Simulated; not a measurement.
# Sr2Au4, a composed functional: a self-consistent calculation at fixed positions

Program: an electronic-structure code (development build), plane waves with its own PAW datasets. The cell is a known structure type with other elements put in, then strained and with its atoms displaced. It was generated, and needn't be a real material.

## Input

Lengths are in Å, energies in eV and positions fractional. Keys for the starting density, mixing and convergence are left out.

```yaml
crystal:
  lattice:
    - [-2.699249, 3.910448, 4.12927]
    - [4.97838, -0.073998, -0.182983]
    - [2.578552, 3.889649, -4.182298]
  atoms:
    - { symbol: Sr, position: [0.306779, 0.066895, 0.227411] }
    - { symbol: Sr, position: [0.675518, 0.872121, 0.802654] }
    - { symbol: Au, position: [0.304097, 0.371795, 0.595786] }
    - { symbol: Au, position: [0.902173, 0.29555, 0.234727] }
    - { symbol: Au, position: [0.767906, 0.707382, 0.393112] }
    - { symbol: Au, position: [0.118556, 0.673962, 0.78421] }
kpoints:
  mp_grid: { grid: [3, 5, 3], shift: [0.5, 0.0, 0.5] }
magnetization:
  spin_polarized: false
scf:
  occupations: { method: fermi_dirac }
  lower_state_search: "off"
hamiltonian:
  pseudopotentials: { kind: paw }
  xc: { exchange: { rpw86: 0.45, pbe: 0.55 }, correlation: lyp }
basis:
  ecutwfc: 420
```

## Result

- Free energy: -59808.0382 eV per cell, -9968.0064 eV per atom (its zero depends on the PAW datasets)
- Energy extrapolated to zero smearing: -59808.0070 eV per cell
- Valence electrons: 96
- k-points at the start of the run: 23
- Spin: not polarised

Electrons near each atom are the smooth valence density's integral over a sphere (radii in Å: Sr 1.40, Au 1.40). The spheres may overlap, only waves up to 11 Å⁻¹ are summed, and the values aren't ionic charges.

| Atom | Electrons |
|---|---|
| Sr 1 | 8.02 |
| Sr 2 | 8.02 |
| Au 3 | 17.84 |
| Au 4 | 17.94 |
| Au 5 | 17.96 |
| Au 6 | 17.82 |

Long-wave Fourier components of the smooth valence density, as the integral over the cell of the density times exp(-iG·r), in electrons:

| h k l | d, Å | Re | Im |
|---|---|---|---|
| 0 0 1 | 5.664 | -17.9 | -1.56 |
| 1 0 0 | 5.579 | 15.8 | -1.19 |
| 1 -1 -1 | 4.382 | -20.6 | 1.52 |
| 1 -1 0 | 4.249 | 4.16 | 4.42 |
| 0 1 1 | 4.131 | -6.86 | -7.16 |
| 0 1 0 | 4.103 | -14.8 | 4.48 |
| 1 0 -1 | 4.056 | -18.7 | 5.31 |
| 1 0 1 | 3.898 | 28.2 | -5.86 |
| 2 -1 -1 | 3.018 | -21.8 | 4.35 |
| 1 -1 -2 | 3.000 | 15.9 | -0.38 |
| 2 -1 0 | 2.941 | -24.5 | 4.47 |
| 0 1 2 | 2.885 | -28.9 | 3.88 |
| 1 -1 1 | 2.874 | -22.1 | -1.14 |
| 0 1 -1 | 2.856 | 22.7 | 5.58 |

This state isn't known to be the ground state.
